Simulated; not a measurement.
# Sr2H2I2, a composed functional: a self-consistent calculation at fixed positions

Program: an electronic-structure code (development build), plane waves with its own PAW datasets. The cell is strained, with displaced atoms. It was generated, and needn't be a real material.

## Input

Lengths are in Å, energies in eV and positions fractional. Keys for the starting density, mixing and convergence are left out.

```yaml
crystal:
  lattice:
    - [4.362129, -0.041987, -0.010754]
    - [-0.041987, 4.393717, -0.017973]
    - [-0.020789, -0.034746, 8.506284]
  atoms:
    - { symbol: Sr, position: [0.99749, 0.51974, 0.189768] }
    - { symbol: Sr, position: [0.473326, 0.016227, 0.79421] }
    - { symbol: H, position: [0.056808, 0.028021, 0.966491] }
    - { symbol: H, position: [0.499286, 0.485342, 0.996325] }
    - { symbol: I, position: [0.981959, 0.439471, 0.696787] }
    - { symbol: I, position: [0.504101, 0.952291, 0.282435] }
kpoints:
  mp_grid: { grid: [4, 4, 2], shift: [0.0, 0.5, 0.5] }
magnetization:
  spin_polarized: false
scf:
  occupations: { method: gaussian, width: 0.0357 }
  lower_state_search: "off"
hamiltonian:
  pseudopotentials: { kind: paw }
  xc: { exchange: { rpbe: 0.45, pbe: 0.55 }, correlation: pbesol }
basis:
  ecutwfc: 420
```

## Result

- Free energy: -22200.7257 eV per cell, -3700.1209 eV per atom (its zero depends on the PAW datasets)
- Energy extrapolated to zero smearing: -22200.7257 eV per cell
- Valence electrons: 56
- k-points at the start of the run: 16
- Spin: not polarised

Electrons near each atom are the smooth valence density's integral over a sphere (radii in Å: Sr 1.40, H 0.66, I 1.40). The spheres may overlap, only waves up to 11 Å⁻¹ are summed, and the values aren't ionic charges.

| Atom | Electrons |
|---|---|
| Sr 1 | 8.02 |
| Sr 2 | 8.05 |
| H 3 | 0.63 |
| H 4 | 0.62 |
| I 5 | 15.22 |
| I 6 | 15.23 |

Long-wave Fourier components of the smooth valence density, as its integral over the cell times exp(-iG·r), in electrons:

| h k l | d, Å | Re | Im |
|---|---|---|---|
| 0 0 1 | 8.506 | -0.63 | 0.01 |
| 0 1 0 | 4.393 | 0.37 | -1.12 |
| 1 0 0 | 4.362 | -0.06 | 0.48 |
| 0 0 2 | 4.253 | -30.0 | -3.45 |
| 0 1 -1 | 3.916 | -8.48 | 11.6 |
| 0 1 1 | 3.890 | 10.0 | -10.3 |
| 1 0 -1 | 3.889 | -1.13 | -13.7 |
| 1 0 1 | 3.873 | -0.90 | 11.4 |
| 1 -1 0 | 3.125 | -27.8 | 3.94 |
| 0 1 -2 | 3.068 | 0.70 | -16.0 |
| 1 1 0 | 3.066 | -26.9 | -7.83 |
| 1 0 -2 | 3.053 | 0.65 | 15.1 |
| 0 1 2 | 3.043 | -5.10 | 15.8 |
| 1 0 2 | 3.037 | 3.05 | -16.6 |

This state isn't known to be the ground state.
